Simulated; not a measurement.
# NdS2Rb, a composed functional: a self-consistent calculation at fixed positions

Program: an electronic-structure code (development build), plane waves with its own PAW datasets. The cell is a known structure type with other elements put in, at an estimated volume. It was generated, and needn't be a real material.

## Input

Lengths are in Å, energies in eV and positions fractional. Keys for the starting density, mixing and convergence are left out.

```yaml
crystal:
  lattice:
    - [2.032591, 3.520548, 0.0]
    - [-2.032591, 3.520548, 0.0]
    - [-2.032591, 1.173513, 7.59698]
  atoms:
    - { symbol: Nd, position: [0.5, 0.0, 0.5] }
    - { symbol: S, position: [0.2315, 0.537, 0.6945] }
    - { symbol: S, position: [0.7685, 0.463, 0.3055] }
    - { symbol: Rb, position: [0.0, 0.0, 0.0] }
kpoints:
  mp_grid: { grid: [5, 5, 3], shift: [0.0, 0.5, 0.0] }
magnetization:
  spin_polarized: false
scf:
  occupations: { method: gaussian, width: 0.1348 }
  lower_state_search: "off"
hamiltonian:
  pseudopotentials: { kind: paw }
  xc:
    exchange: { pbe: { weight: 1.0, kappa: 0.929, mu: 0.177 } }
    correlation: lyp
basis:
  ecutwfc: 420
```

## Result

- Free energy: -12319.3318 eV per cell, -3079.8330 eV per atom (its zero depends on the PAW datasets)
- Energy extrapolated to zero smearing: -12319.2325 eV per cell
- Valence electrons: 35
- k-points at the start of the run: 24
- Spin: not polarised

Electrons near each atom are the smooth valence density's integral over a sphere (radii in Å: Nd 1.40, S 1.32, Rb 1.40). The spheres may overlap, only waves up to 11 Å⁻¹ are summed, and the values aren't ionic charges.

| Atom | Electrons |
|---|---|
| Nd 1 | 11.56 |
| S 2 | 5.42 |
| S 3 | 5.42 |
| Rb 4 | 7.48 |

Long-wave Fourier components of the smooth valence density, as its integral over the cell times exp(-iG·r), in electrons:

| h k l | d, Å | Re | Im |
|---|---|---|---|
| 0 0 1 | 7.597 | -8.10 | 0.00 |
| 0 0 2 | 3.799 | 7.95 | 0.00 |
| 1 1 0 | 3.479 | -1.94 | 0.00 |
| 1 0 0 | 3.479 | -1.94 | 0.00 |
| 0 1 1 | 3.479 | -1.94 | 0.00 |
| 0 1 0 | 3.364 | 5.94 | 0.00 |
| 1 0 -1 | 3.364 | 5.94 | 0.00 |
| 1 1 1 | 3.364 | 5.94 | 0.00 |
| 1 1 -1 | 2.995 | 15.6 | 0.00 |
| 1 0 1 | 2.995 | 15.6 | 0.00 |
| 0 1 2 | 2.995 | 15.6 | 0.00 |
| 0 1 -1 | 2.786 | 0.39 | 0.00 |
| 1 0 -2 | 2.786 | 0.39 | 0.00 |
| 1 1 2 | 2.786 | 0.39 | 0.00 |

This state isn't known to be the ground state.
